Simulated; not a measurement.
# GdSb, PBE +U: a self-consistent calculation at fixed positions

Program: an electronic-structure code (development build), plane waves with its own PAW datasets. The cell is a known structure type with other elements put in, at an estimated volume. It was generated, and needn't be a real material.

## Input

Lengths are in Å, energies in eV and positions fractional. Keys for the starting density, mixing and convergence are left out.

```yaml
crystal:
  lattice:
    - [0.0, 3.13544815, 3.13544815]
    - [3.13544815, 0.0, 3.13544815]
    - [3.13544815, 3.13544815, 0.0]
  atoms:
    - { symbol: Gd, position: [0.0, 0.0, 0.0], spin: 7.0 }
    - { symbol: Sb, position: [0.5, 0.5, 0.5] }
kpoints:
  mp_grid: { grid: [5, 5, 5], shift: [0.0, 0.0, 0.0] }
magnetization:
  spin_polarized: true
scf:
  occupations: { method: fermi_dirac }
hamiltonian:
  pseudopotentials: { kind: paw }
  xc: pbe
  hubbard:
    projectors: all-electron-ortho-atomic
    sites: [{ species: Gd, l: f, u_eff: 5.09 }]
basis:
  ecutwfc: 420
```

## Result

- Free energy: -15818.8597 eV per cell, -7909.4299 eV per atom (its zero depends on the PAW datasets)
- Energy extrapolated to zero smearing: -15818.8533 eV per cell
- Valence electrons: 33
- k-points at the start of the run: 10
- Spin: collinear
- Total spin moment of the cell: about 7.0 μB

Electrons near each atom are the smooth valence density's integral over a sphere (radii in Å: Gd 1.40, Sb 1.40). The spheres may overlap, only waves up to 11 Å⁻¹ are summed, and the values aren't ionic charges. The spin moments are the program's own, from other spheres that don't overlap.

| Atom | Electrons | Spin moment, μB |
|---|---|---|
| Gd 1 | 15.63 | 7.05 |
| Sb 2 | 13.29 | -0.08 |

Eigenvalues of the Hubbard occupation matrices (spin up; spin down):

- Gd 1 4f: 1.00 1.00 1.00 1.00 1.00 1.00 1.00; 0.00 0.00 0.00 0.00 0.01 0.01 0.01

Long-wave Fourier components of the smooth valence density, as its integral over the cell times exp(-iG·r), in electrons:

| h k l | d, Å | Re | Im |
|---|---|---|---|
| 0 0 1 | 3.620 | 1.62 | 0.00 |
| 0 1 0 | 3.620 | 1.62 | 0.00 |
| 1 0 0 | 3.620 | 1.62 | 0.00 |
| 1 1 1 | 3.620 | 1.62 | 0.00 |
| 0 1 1 | 3.135 | 19.9 | 0.00 |
| 1 0 1 | 3.135 | 19.9 | 0.00 |
| 1 1 0 | 3.135 | 19.9 | 0.00 |
| 0 1 -1 | 2.217 | 14.1 | 0.00 |
| 1 0 -1 | 2.217 | 14.1 | 0.00 |
| 1 1 2 | 2.217 | 14.1 | 0.00 |
| 1 -1 0 | 2.217 | 14.1 | 0.00 |
| 1 2 1 | 2.217 | 14.1 | 0.00 |
| 2 1 1 | 2.217 | 14.1 | 0.00 |
| 0 1 2 | 1.891 | 0.57 | 0.00 |

This state isn't known to be the ground state.
